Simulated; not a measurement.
# Co4Pd4As4, r2SCAN: a self-consistent calculation at fixed positions

Program: an electronic-structure code (development build), plane waves with its own PAW datasets. The cell is a known structure type with other elements put in, then strained and with its atoms displaced. It was generated, and needn't be a real material.

## Input

Lengths are in Å, energies in eV and positions fractional. Keys for the starting density, mixing and convergence are left out.

```yaml
crystal:
  lattice:
    - [6.136011, 0.00924, -0.005492]
    - [0.005849, 3.864405, -0.023282]
    - [-0.006523, -0.043687, 7.265428]
  atoms:
    - { symbol: Co, position: [0.840427, 0.292923, 0.040492] }
    - { symbol: Co, position: [0.626869, 0.742597, 0.554873] }
    - { symbol: Co, position: [0.297663, 0.24911, 0.445072] }
    - { symbol: Co, position: [0.17292, 0.692813, 0.93046] }
    - { symbol: Pd, position: [0.017654, 0.224306, 0.683746] }
    - { symbol: Pd, position: [0.548424, 0.790019, 0.174622] }
    - { symbol: Pd, position: [0.463855, 0.265631, 0.810628] }
    - { symbol: Pd, position: [0.023824, 0.701098, 0.293902] }
    - { symbol: As, position: [0.229906, 0.229281, 0.128793] }
    - { symbol: As, position: [0.263281, 0.746699, 0.641592] }
    - { symbol: As, position: [0.731613, 0.23078, 0.358192] }
    - { symbol: As, position: [0.742089, 0.724394, 0.874395] }
kpoints:
  mp_grid: { grid: [3, 5, 3], shift: [0.5, 0.0, 0.0] }
magnetization:
  spin_polarized: false
scf:
  occupations: { method: gaussian, width: 0.0357 }
  lower_state_search: "off"
hamiltonian:
  pseudopotentials: { kind: paw }
  xc: r2scan
basis:
  ecutwfc: 500
```

## Result

- Free energy: -67927.3409 eV per cell, -5660.6117 eV per atom (its zero depends on the PAW datasets)
- Energy extrapolated to zero smearing: -67927.3389 eV per cell
- Valence electrons: 200
- k-points at the start of the run: 23
- Spin: not polarised

Electrons near each atom are the smooth valence density's integral over a sphere (radii in Å: Co 1.39, Pd 1.40, As 1.40). The spheres may overlap, only waves up to 11 Å⁻¹ are summed, and the values aren't ionic charges.

| Atom | Electrons |
|---|---|
| Co 1 | 17.02 |
| Co 2 | 16.74 |
| Co 3 | 16.86 |
| Co 4 | 17.01 |
| Pd 5 | 17.44 |
| Pd 6 | 17.41 |
| Pd 7 | 17.46 |
| Pd 8 | 17.39 |
| As 9 | 14.40 |
| As 10 | 14.72 |
| As 11 | 14.28 |
| As 12 | 14.46 |

Long-wave Fourier components of the smooth valence density, as its integral over the cell times exp(-iG·r), in electrons:

| h k l | d, Å | Re | Im |
|---|---|---|---|
| 0 0 1 | 7.265 | 4.26 | 2.39 |
| 1 0 0 | 6.136 | -0.59 | -7.38 |
| 1 0 -1 | 4.692 | 0.02 | 9.76 |
| 1 0 1 | 4.684 | 16.6 | 2.09 |
| 0 1 0 | 3.864 | -8.42 | -1.23 |
| 0 0 2 | 3.632 | -0.75 | -0.60 |
| 0 1 -1 | 3.429 | -3.32 | 4.83 |
| 0 1 1 | 3.395 | -10.7 | -1.52 |
| 1 1 0 | 3.274 | -13.3 | -7.23 |
| 1 -1 0 | 3.265 | -0.81 | 8.45 |
| 1 0 -2 | 3.128 | 5.33 | 1.41 |
| 1 0 2 | 3.123 | -10.5 | 3.52 |
| 2 0 0 | 3.068 | -20.1 | -16.5 |
| 1 1 -1 | 2.998 | 3.98 | -7.55 |

This state isn't known to be the ground state.
